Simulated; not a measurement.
# Si4Er2Pd4, PBE: a self-consistent calculation at fixed positions

Program: an electronic-structure code (development build), plane waves with its own PAW datasets. The cell is strained, with displaced atoms. It was generated, and needn't be a real material.

## Input

Lengths are in Å, energies in eV and positions fractional. Keys for the starting density, mixing and convergence are left out.

```yaml
crystal:
  lattice:
    - [-2.148694, 6.221278, 4.948116]
    - [4.154794, -0.023466, -0.02983]
    - [2.101761, 2.044857, -4.931682]
  atoms:
    - { symbol: Si, position: [0.166106, 0.378834, 0.412959] }
    - { symbol: Si, position: [0.69531, 0.39359, 0.900216] }
    - { symbol: Si, position: [0.293782, 0.587682, 0.130703] }
    - { symbol: Si, position: [0.799921, 0.64119, 0.56098] }
    - { symbol: Er, position: [0.009194, 0.999308, 9.6e-05] }
    - { symbol: Er, position: [0.489946, 0.909759, 0.604745] }
    - { symbol: Pd, position: [0.340275, 0.223224, 0.856459] }
    - { symbol: Pd, position: [0.856683, 0.265422, 0.36838] }
    - { symbol: Pd, position: [0.132335, 0.764095, 0.626204] }
    - { symbol: Pd, position: [0.63255, 0.691565, 0.124003] }
kpoints:
  mp_grid: { grid: [3, 5, 4], shift: [0.0, 0.5, 0.0] }
magnetization:
  spin_polarized: false
scf:
  occupations: { method: fermi_dirac }
  lower_state_search: "off"
hamiltonian:
  pseudopotentials: { kind: paw }
  xc: pbe
basis:
  ecutwfc: 420
```

## Result

- Free energy: -54612.9635 eV per cell, -5461.2963 eV per atom (its zero depends on the PAW datasets)
- Energy extrapolated to zero smearing: -54612.3725 eV per cell
- Valence electrons: 132
- k-points at the start of the run: 31
- Spin: not polarised

Electrons near each atom are the smooth valence density's integral over a sphere (radii in Å: Si 1.40, Er 1.40, Pd 1.40). The spheres may overlap, only waves up to 11 Å⁻¹ are summed, and the values aren't ionic charges.

| Atom | Electrons |
|---|---|
| Si 1 | 4.11 |
| Si 2 | 3.80 |
| Si 3 | 3.68 |
| Si 4 | 3.83 |
| Er 5 | 20.02 |
| Er 6 | 20.12 |
| Pd 7 | 17.53 |
| Pd 8 | 17.61 |
| Pd 9 | 17.59 |
| Pd 10 | 17.58 |

Long-wave Fourier components of the smooth valence density, as the integral over the cell of the density times exp(-iG·r), in electrons:

| h k l | d, Å | Re | Im |
|---|---|---|---|
| 1 0 0 | 7.631 | 2.09 | -3.23 |
| 0 0 1 | 5.129 | 2.42 | 11.5 |
| 1 0 -1 | 4.920 | -26.0 | 10.2 |
| 1 -1 -1 | 3.847 | 33.4 | 0.03 |
| 2 0 0 | 3.816 | 16.1 | -2.14 |
| 0 1 0 | 3.808 | 22.3 | 8.28 |
| 1 0 1 | 3.805 | 32.2 | -9.76 |
| 1 -1 0 | 3.654 | 4.43 | 0.41 |
| 0 1 1 | 3.639 | -1.92 | 8.86 |
| 2 0 -1 | 3.559 | 2.80 | -12.6 |
| 2 -1 -1 | 3.263 | -2.30 | 1.01 |
| 1 1 0 | 3.204 | 4.23 | -16.9 |
| 2 -1 0 | 2.947 | -12.4 | -8.80 |
| 1 1 1 | 2.913 | -10.9 | -9.13 |

This state isn't known to be the ground state. Spin polarisation was switched off, and a magnetic state may lie much lower.
